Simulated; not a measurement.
# Co2Sb2S2, PBE: a self-consistent calculation at fixed positions

Program: an electronic-structure code (development build), plane waves with its own PAW datasets. The cell is disordered. It was generated, and needn't be a real material.

## Input

Lengths are in Å, energies in eV and positions fractional. Keys for the starting density, mixing and convergence are left out.

```yaml
crystal:
  lattice:
    - [4.412873, -0.506445, -0.756443]
    - [-0.099581, 4.580536, 0.426529]
    - [0.015689, -0.01621, 5.122242]
  atoms:
    - { symbol: Co, position: [0.890801, 0.012284, 0.477894] }
    - { symbol: Co, position: [0.638805, 0.836003, 0.905243] }
    - { symbol: Sb, position: [0.573717, 0.45976, 0.512892] }
    - { symbol: Sb, position: [0.216319, 0.113815, 0.068241] }
    - { symbol: S, position: [0.0909, 0.612543, 0.831631] }
    - { symbol: S, position: [0.053369, 0.592433, 0.287596] }
kpoints:
  mp_grid: { grid: [4, 4, 4], shift: [0.0, 0.0, 0.0] }
magnetization:
  spin_polarized: false
scf:
  occupations: { method: fermi_dirac }
  lower_state_search: "off"
hamiltonian:
  pseudopotentials: { kind: paw }
  xc: pbe
basis:
  ecutwfc: 420
```

## Result

- Free energy: -25021.0734 eV per cell, -4170.1789 eV per atom (its zero depends on the PAW datasets)
- Energy extrapolated to zero smearing: -25020.9661 eV per cell
- Valence electrons: 76
- k-points at the start of the run: 36
- Spin: not polarised

Electrons near each atom are the smooth valence density's integral over a sphere (radii in Å: Co 1.39, Sb 1.40, S 1.32). The spheres may overlap, only waves up to 11 Å⁻¹ are summed, and the values aren't ionic charges.

| Atom | Electrons |
|---|---|
| Co 1 | 16.47 |
| Co 2 | 16.47 |
| Sb 3 | 13.15 |
| Sb 4 | 13.17 |
| S 5 | 5.49 |
| S 6 | 5.51 |

Long-wave Fourier components of the smooth valence density, as its integral over the cell times exp(-iG·r), in electrons:

| h k l | d, Å | Re | Im |
|---|---|---|---|
| 0 0 1 | 5.041 | -2.39 | 1.92 |
| 0 1 0 | 4.540 | 13.3 | 6.01 |
| 1 0 0 | 4.403 | 1.27 | 11.0 |
| 1 0 -1 | 3.602 | 2.48 | -5.35 |
| 0 1 1 | 3.491 | -1.09 | 6.39 |
| 1 -1 0 | 3.401 | 23.0 | 8.54 |
| 0 1 -1 | 3.267 | 16.6 | 8.82 |
| 1 0 1 | 3.090 | -14.3 | -20.4 |
| 1 -1 -1 | 3.069 | 1.05 | 3.36 |
| 1 1 0 | 2.965 | -0.02 | 0.13 |
| 1 1 -1 | 2.626 | -29.2 | -7.28 |
| 1 -1 1 | 2.622 | -12.8 | 0.96 |
| 0 0 2 | 2.521 | 25.0 | 9.18 |
| 1 1 1 | 2.491 | -29.7 | -16.7 |

This state isn't known to be the ground state.
